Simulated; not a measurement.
# B2Lu, PBE with spin-orbit coupling: a self-consistent calculation at fixed positions

Program: an electronic-structure code (development build), plane waves with its own PAW datasets. The cell matches entry 1510749 of the Crystallography Open Database, at 1.033 times its volume per atom.

## Input

Lengths are in Å, energies in eV and positions fractional. Keys for the starting density, mixing and convergence are left out.

```yaml
crystal:
  lattice:
    - [3.279087, 0.0, 0.0]
    - [-1.639544, 2.839773, 0.0]
    - [0.0, 0.0, 3.745954]
  atoms:
    - { symbol: B, position: [0.3333, 0.6667, 0.5] }
    - { symbol: B, position: [0.6666, 0.3333, 0.5] }
    - { symbol: Lu, position: [0.0, 0.0, 0.0] }
kpoints:
  mp_grid: { grid: [6, 6, 5], shift: [0.0, 0.0, 0.5] }
magnetization:
  noncollinear: true
  spin_orbit: true
scf:
  occupations: { method: fermi_dirac }
hamiltonian:
  pseudopotentials: { kind: paw_fr }
  xc: pbe
basis:
  ecutwfc: 420
```

## Result

- Free energy: -15063.4595 eV per cell, -5021.1532 eV per atom (its zero depends on the PAW datasets)
- Energy extrapolated to zero smearing: -15063.4475 eV per cell
- Valence electrons: 31
- k-points at the start of the run: 39
- Spin: spinor wavefunctions, with every site's spin moment under 0.01 μB

Electrons near each atom are the smooth valence density's integral over a sphere (radii in Å: B 1.15, Lu 1.40). The spheres may overlap, only waves up to 11 Å⁻¹ are summed, and the values aren't ionic charges.

| Atom | Electrons |
|---|---|
| B 1 | 2.97 |
| B 2 | 2.97 |
| Lu 3 | 23.14 |

Long-wave Fourier components of the smooth valence density, as its integral over the cell times exp(-iG·r), in electrons:

| h k l | d, Å | Re | Im |
|---|---|---|---|
| 0 0 1 | 3.746 | 15.6 | 0.00 |
| 0 1 0 | 2.840 | 15.3 | 0.00 |
| 1 0 0 | 2.840 | 15.3 | 0.00 |
| 1 -1 0 | 2.840 | 15.3 | 0.00 |
| 0 1 1 | 2.263 | 14.8 | 0.00 |
| 0 1 -1 | 2.263 | 14.8 | 0.00 |
| 1 0 1 | 2.263 | 14.8 | 0.00 |
| 1 0 -1 | 2.263 | 14.8 | 0.00 |
| 1 -1 1 | 2.263 | 14.8 | 0.00 |
| 1 -1 -1 | 2.263 | 14.8 | 0.00 |
| 0 0 2 | 1.873 | 12.3 | 0.00 |
| 1 1 0 | 1.639 | 10.0 | 0.00 |
| 1 -2 0 | 1.639 | 10.0 | 0.00 |
| 2 -1 0 | 1.639 | 10.0 | 0.00 |

This state isn't known to be the ground state.
